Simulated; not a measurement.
# Ge4Pt4Se4, PBE: a self-consistent calculation at fixed positions

Program: an electronic-structure code (development build), plane waves with its own PAW datasets. The cell is strained, with displaced atoms. It was generated, and needn't be a real material.

## Input

Lengths are in Å, energies in eV and positions fractional. Keys for the starting density, mixing and convergence are left out.

```yaml
crystal:
  lattice:
    - [5.801021, 0.128289, -0.105074]
    - [0.129505, 5.834049, 0.11297]
    - [-0.104672, 0.111481, 5.85027]
  atoms:
    - { symbol: Ge, position: [0.415042, 0.141786, 0.622316] }
    - { symbol: Ge, position: [0.588092, 0.853313, 0.11118] }
    - { symbol: Ge, position: [0.092172, 0.160662, 0.110322] }
    - { symbol: Ge, position: [0.879177, 0.864163, 0.610229] }
    - { symbol: Pt, position: [0.008933, 0.739614, 0.029048] }
    - { symbol: Pt, position: [0.987712, 0.269439, 0.483177] }
    - { symbol: Pt, position: [0.479067, 0.721035, 0.531354] }
    - { symbol: Pt, position: [0.524102, 0.275735, 0.006051] }
    - { symbol: Se, position: [0.605535, 0.398528, 0.36978] }
    - { symbol: Se, position: [0.365387, 0.621226, 0.842051] }
    - { symbol: Se, position: [0.869679, 0.38056, 0.872541] }
    - { symbol: Se, position: [0.125446, 0.602227, 0.405486] }
kpoints:
  mp_grid: { grid: [3, 3, 3], shift: [0.5, 0.5, 0.0] }
magnetization:
  spin_polarized: false
scf:
  occupations: { method: cold, width: 0.0104 }
  lower_state_search: "off"
hamiltonian:
  pseudopotentials: { kind: paw }
  xc: pbe
basis:
  ecutwfc: 420
```

## Result

- Free energy: -89146.5277 eV per cell, -7428.8773 eV per atom (its zero depends on the PAW datasets)
- Energy extrapolated to zero smearing: -89146.5277 eV per cell
- Valence electrons: 192
- k-points at the start of the run: 14
- Spin: not polarised

Electrons near each atom are the smooth valence density's integral over a sphere (radii in Å: Ge 1.40, Pt 1.40, Se 1.40). The spheres may overlap, only waves up to 11 Å⁻¹ are summed, and the values aren't ionic charges.

| Atom | Electrons |
|---|---|
| Ge 1 | 13.11 |
| Ge 2 | 13.00 |
| Ge 3 | 13.28 |
| Ge 4 | 13.07 |
| Pt 5 | 17.30 |
| Pt 6 | 17.60 |
| Pt 7 | 17.97 |
| Pt 8 | 17.54 |
| Se 9 | 15.79 |
| Se 10 | 16.19 |
| Se 11 | 15.67 |
| Se 12 | 15.94 |

Long-wave Fourier components of the smooth valence density, as the integral over the cell of the density times exp(-iG·r), in electrons:

| h k l | d, Å | Re | Im |
|---|---|---|---|
| 0 0 1 | 5.844 | -3.06 | 2.37 |
| 0 1 0 | 5.826 | -21.4 | -0.70 |
| 1 0 0 | 5.794 | -2.43 | 1.03 |
| 0 1 1 | 4.210 | -0.20 | -2.72 |
| 1 1 0 | 4.205 | 9.73 | 0.54 |
| 1 0 -1 | 4.193 | -0.16 | 9.38 |
| 0 1 -1 | 4.047 | 8.05 | -2.88 |
| 1 0 1 | 4.040 | 2.34 | -2.55 |
| 1 -1 0 | 4.018 | -7.08 | 4.82 |
| 1 1 1 | 3.416 | -0.65 | 10.5 |
| 1 1 -1 | 3.411 | 0.64 | 6.22 |
| 1 -1 -1 | 3.397 | 2.33 | -12.2 |
| 1 -1 1 | 3.232 | -3.74 | -18.5 |
| 0 0 2 | 2.922 | 44.7 | -2.94 |

This state isn't known to be the ground state.
